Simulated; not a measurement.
# LaMn3H, PBEsol with spin-orbit coupling: a self-consistent calculation at fixed positions

Program: an electronic-structure code (development build), plane waves with its own PAW datasets. The cell is a known structure type with other elements put in, then strained and with its atoms displaced. It was generated, and needn't be a real material.

## Input

Lengths are in Å, energies in eV and positions fractional. Keys for the starting density, mixing and convergence are left out.

```yaml
crystal:
  lattice:
    - [4.367599, 0.092096, 0.090888]
    - [0.092096, 4.493045, -0.035671]
    - [0.090888, -0.035671, 4.354114]
  atoms:
    - { symbol: La, position: [0.978925, 0.953372, 0.982267] }
    - { symbol: Mn, position: [0.998285, 0.485167, 0.478184], spin: 4.5, spin_axis: [0.99956, 0.02108, 0.0208] }
    - { symbol: Mn, position: [0.499269, 0.975296, 0.471323], spin: 4.5, spin_axis: [0.99956, 0.02108, 0.0208] }
    - { symbol: Mn, position: [0.537137, 0.480095, 0.9805], spin: 4.5, spin_axis: [0.99956, 0.02108, 0.0208] }
    - { symbol: H, position: [0.506179, 0.501065, 0.52986] }
kpoints:
  mp_grid: { grid: [4, 4, 4], shift: [0.5, 0.0, 0.0] }
magnetization:
  noncollinear: true
  spin_orbit: true
scf:
  occupations: { method: fermi_dirac, width: 0.101 }
hamiltonian:
  pseudopotentials: { kind: paw_fr }
  xc: pbesol
basis:
  ecutwfc: 420
```

## Result

- Free energy: -17785.8366 eV per cell, -3557.1673 eV per atom (its zero depends on the PAW datasets)
- Energy extrapolated to zero smearing: -17785.7579 eV per cell
- Valence electrons: 57
- k-points at the start of the run: 64
- Spin: spinor wavefunctions
- Total spin moment of the cell: about (5.4, 6.3, 3.5) μB

Electrons near each atom are the smooth valence density's integral over a sphere (radii in Å: La 1.40, Mn 1.40, H 0.66). The spheres may overlap, only waves up to 11 Å⁻¹ are summed, and the values aren't ionic charges. The spin moments are the program's own, under a smooth weight round each atom that overlaps its neighbours', so an atom can show some of a neighbour's spin and they needn't add up to the total.

| Atom | Electrons | Spin moment (x, y, z), μB |
|---|---|---|
| La 1 | 8.36 | -0.10, -0.12, -0.06 |
| Mn 2 | 14.09 | 1.80, 2.09, 1.15 |
| Mn 3 | 14.10 | 1.77, 2.06, 1.12 |
| Mn 4 | 14.14 | 1.73, 2.03, 1.11 |
| H 5 | 0.56 | 0.19, 0.22, 0.12 |

Long-wave Fourier components of the smooth valence density, as its integral over the cell times exp(-iG·r), in electrons:

| h k l | d, Å | Re | Im |
|---|---|---|---|
| 0 1 0 | 4.490 | -6.84 | 1.18 |
| 1 0 0 | 4.362 | -6.32 | 3.88 |
| 0 0 1 | 4.351 | -6.39 | -1.53 |
| 1 1 0 | 3.196 | -5.96 | -2.23 |
| 0 1 -1 | 3.152 | -5.81 | 0.68 |
| 1 0 1 | 3.147 | -5.87 | 2.46 |
| 0 1 1 | 3.098 | -5.44 | -2.17 |
| 1 -1 0 | 3.065 | -6.30 | -1.94 |
| 1 0 -1 | 3.017 | -5.18 | 3.30 |
| 1 1 1 | 2.599 | 29.4 | 7.18 |
| 1 -1 1 | 2.556 | 29.9 | -1.40 |
| 1 1 -1 | 2.554 | 29.7 | -1.84 |
| 1 -1 -1 | 2.458 | 27.3 | -9.85 |
| 0 2 0 | 2.245 | 26.4 | 7.31 |

This state isn't known to be the ground state.
